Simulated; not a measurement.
# Pb2Bi2Cl2O4, PBE: a self-consistent calculation at fixed positions

Program: an electronic-structure code (development build), plane waves with its own PAW datasets. The cell is a slab in vacuum. It was generated, and needn't be a real material.

## Input

Lengths are in Å, energies in eV and positions fractional. Keys for the starting density, mixing and convergence are left out.

```yaml
crystal:
  lattice:
    - [5.700769, 0.0, 0.0]
    - [0.046755, 5.438233, 0.0]
    - [0.0, 0.0, 22.34377774]
  atoms:
    - { symbol: Pb, position: [0.96246, 0.772001, 0.60562419] }
    - { symbol: Pb, position: [0.442938, 0.26578, 0.44813644] }
    - { symbol: Bi, position: [0.949257, 0.755555, 0.43424049] }
    - { symbol: Bi, position: [0.453649, 0.274946, 0.61958089] }
    - { symbol: Cl, position: [0.451059, 0.77093, 0.52536466] }
    - { symbol: Cl, position: [0.962313, 0.269045, 0.52725068] }
    - { symbol: O, position: [0.711341, 0.997253, 0.38568575] }
    - { symbol: O, position: [0.203437, 0.50279, 0.38449007] }
    - { symbol: O, position: [0.199545, 0.998236, 0.38041911] }
    - { symbol: O, position: [0.704845, 0.507765, 0.38427883] }
kpoints:
  mp_grid: { grid: [3, 4, 1], shift: [0.0, 0.0, 0.0] }
magnetization:
  spin_polarized: false
scf:
  occupations: { method: fermi_dirac }
  lower_state_search: "off"
hamiltonian:
  pseudopotentials: { kind: paw }
  xc: pbe
efield:
  axis: 3
  dipole_correction: true
basis:
  ecutwfc: 420
```

## Result

- Free energy: -53023.6248 eV per cell, -5302.3625 eV per atom (its zero depends on the PAW datasets)
- Energy extrapolated to zero smearing: -53023.3927 eV per cell
- Valence electrons: 96
- k-points at the start of the run: 7
- Spin: not polarised

Electrons near each atom are the smooth valence density's integral over a sphere (radii in Å: Pb 1.40, Bi 1.40, Cl 1.28, O 0.95). The spheres may overlap, only waves up to 11 Å⁻¹ are summed, and the values aren't ionic charges.

| Atom | Electrons |
|---|---|
| Pb 1 | 11.71 |
| Pb 2 | 11.78 |
| Bi 3 | 12.72 |
| Bi 4 | 12.60 |
| Cl 5 | 6.13 |
| Cl 6 | 6.13 |
| O 7 | 5.34 |
| O 8 | 5.33 |
| O 9 | 5.29 |
| O 10 | 5.32 |

Long-wave Fourier components of the smooth valence density, as the integral over the cell of the density times exp(-iG·r), in electrons:

| h k l | d, Å | Re | Im |
|---|---|---|---|
| 0 0 1 | 22.344 | -79.6 | -5.59 |
| 0 0 2 | 11.172 | 39.2 | 10.6 |
| 0 0 3 | 7.448 | 4.63 | -13.6 |
| 1 0 0 | 5.701 | 0.66 | -1.33 |
| 0 0 4 | 5.586 | -32.3 | 13.3 |
| 1 0 1 | 5.524 | 0.10 | -1.65 |
| 1 0 -1 | 5.524 | -1.93 | 3.56 |
| 0 1 0 | 5.438 | -0.96 | 0.40 |
| 0 1 1 | 5.284 | 3.68 | -0.95 |
| 0 1 -1 | 5.284 | -2.07 | -0.51 |
| 1 0 2 | 5.078 | -0.28 | 2.88 |
| 1 0 -2 | 5.078 | 2.58 | -3.28 |
| 0 1 2 | 4.890 | -4.01 | 1.14 |
| 0 1 -2 | 4.890 | 3.13 | 1.08 |

This state isn't known to be the ground state.
